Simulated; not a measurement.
# Lu2Zn2, a composed functional: a self-consistent calculation at fixed positions

Program: an electronic-structure code (development build), plane waves with its own PAW datasets. The cell is a known structure type with other elements put in, then strained and with its atoms displaced. It was generated, and needn't be a real material.

## Input

Lengths are in Å, energies in eV and positions fractional. Keys for the starting density, mixing and convergence are left out.

```yaml
crystal:
  lattice:
    - [0.011456, 3.423448, 3.478246]
    - [3.488562, -0.092005, 3.581707]
    - [3.459964, 3.498311, -0.063407]
  atoms:
    - { symbol: Lu, position: [0.008991, 0.004781, 0.96881] }
    - { symbol: Lu, position: [0.217673, 0.255699, 0.276044] }
    - { symbol: Zn, position: [0.501528, 0.494214, 0.525023] }
    - { symbol: Zn, position: [0.757768, 0.757805, 0.734604] }
kpoints:
  mp_grid: { grid: [5, 4, 5], shift: [0.0, 0.5, 0.5] }
magnetization:
  spin_polarized: false
scf:
  occupations: { method: gaussian, width: 0.0285 }
  lower_state_search: "off"
hamiltonian:
  pseudopotentials: { kind: paw }
  xc: { exchange: r2scan, correlation: pbe }
basis:
  ecutwfc: 500
```

## Result

- Free energy: -36132.1552 eV per cell, -9033.0388 eV per atom (its zero depends on the PAW datasets)
- Energy extrapolated to zero smearing: -36132.1549 eV per cell
- Valence electrons: 74
- k-points at the start of the run: 50
- Spin: not polarised

Electrons near each atom are the smooth valence density's integral over a sphere (radii in Å: Lu 1.40, Zn 1.40). The spheres may overlap, only waves up to 11 Å⁻¹ are summed, and the values aren't ionic charges.

| Atom | Electrons |
|---|---|
| Lu 1 | 22.96 |
| Lu 2 | 22.95 |
| Zn 3 | 11.16 |
| Zn 4 | 11.15 |

Long-wave Fourier components of the smooth valence density, as its integral over the cell times exp(-iG·r), in electrons:

| h k l | d, Å | Re | Im |
|---|---|---|---|
| 0 1 0 | 4.140 | 9.93 | -11.1 |
| 0 0 1 | 4.095 | 5.66 | -4.47 |
| 1 1 1 | 4.000 | 9.88 | 13.4 |
| 1 0 0 | 3.983 | 14.5 | -10.6 |
| 1 1 0 | 3.558 | 0.24 | -3.61 |
| 1 0 1 | 3.504 | -0.29 | -0.10 |
| 0 1 1 | 3.468 | 0.06 | 5.22 |
| 0 1 -1 | 2.558 | 45.4 | -1.12 |
| 1 2 1 | 2.498 | 45.3 | -0.37 |
| 1 -1 0 | 2.471 | 44.7 | 2.83 |
| 1 0 -1 | 2.470 | 43.4 | 1.64 |
| 1 1 2 | 2.459 | 43.6 | 0.71 |
| 2 1 1 | 2.440 | 44.3 | 2.46 |
| 1 2 0 | 2.174 | 3.98 | 4.79 |

This state isn't known to be the ground state.
